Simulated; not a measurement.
# Sb2SIO4, r2SCAN: a self-consistent calculation at fixed positions

Program: an electronic-structure code (development build), plane waves with its own PAW datasets. The cell is a known structure type with other elements put in, at an estimated volume. It was generated, and needn't be a real material.

## Input

Lengths are in Å, energies in eV and positions fractional. Keys for the starting density, mixing and convergence are left out.

```yaml
crystal:
  lattice:
    - [3.777684, 0.0, 0.0]
    - [0.0, 3.777684, 0.0]
    - [0.0, 0.0, 9.169441]
  atoms:
    - { symbol: Sb, position: [0.5, 0.5, 0.7374] }
    - { symbol: Sb, position: [0.5, 0.5, 0.2626] }
    - { symbol: S, position: [0.0, 0.0, 0.0] }
    - { symbol: I, position: [0.0, 0.0, 0.5] }
    - { symbol: O, position: [0.5, 0.0, 0.852] }
    - { symbol: O, position: [0.0, 0.5, 0.852] }
    - { symbol: O, position: [0.5, 0.0, 0.148] }
    - { symbol: O, position: [0.0, 0.5, 0.148] }
kpoints:
  mp_grid: { grid: [5, 5, 2], shift: [0.0, 0.0, 0.5] }
magnetization:
  spin_polarized: false
scf:
  occupations: { method: gaussian, width: 0.0143 }
  lower_state_search: "off"
hamiltonian:
  pseudopotentials: { kind: paw }
  xc: r2scan
basis:
  ecutwfc: 500
```

## Result

- Free energy: -23698.6419 eV per cell, -2962.3302 eV per atom (its zero depends on the PAW datasets)
- Energy extrapolated to zero smearing: -23698.6416 eV per cell
- Valence electrons: 77
- k-points at the start of the run: 6
- Spin: not polarised

Electrons near each atom are the smooth valence density's integral over a sphere (radii in Å: Sb 1.40, S 1.32, I 1.40, O 0.95). The spheres may overlap, only waves up to 11 Å⁻¹ are summed, and the values aren't ionic charges.

| Atom | Electrons |
|---|---|
| Sb 1 | 13.02 |
| Sb 2 | 13.02 |
| S 3 | 4.69 |
| I 4 | 15.15 |
| O 5 | 5.60 |
| O 6 | 5.60 |
| O 7 | 5.60 |
| O 8 | 5.60 |

Long-wave Fourier components of the smooth valence density, as its integral over the cell times exp(-iG·r), in electrons:

| h k l | d, Å | Re | Im |
|---|---|---|---|
| 0 0 1 | 9.169 | 1.13 | 0.00 |
| 0 0 2 | 4.585 | -11.2 | 0.00 |
| 0 1 0 | 3.778 | -5.21 | 0.00 |
| 1 0 0 | 3.778 | -5.21 | 0.00 |
| 0 1 1 | 3.493 | -6.72 | 0.00 |
| 0 1 -1 | 3.493 | -6.72 | 0.00 |
| 1 0 1 | 3.493 | -6.72 | 0.00 |
| 1 0 -1 | 3.493 | -6.72 | 0.00 |
| 0 0 3 | 3.057 | -20.4 | 0.00 |
| 0 1 2 | 2.916 | 29.0 | 0.00 |
| 0 1 -2 | 2.916 | 29.0 | 0.00 |
| 1 0 2 | 2.916 | 29.0 | 0.00 |
| 1 0 -2 | 2.916 | 29.0 | 0.00 |
| 1 1 0 | 2.671 | 10.5 | 0.00 |

This state isn't known to be the ground state.
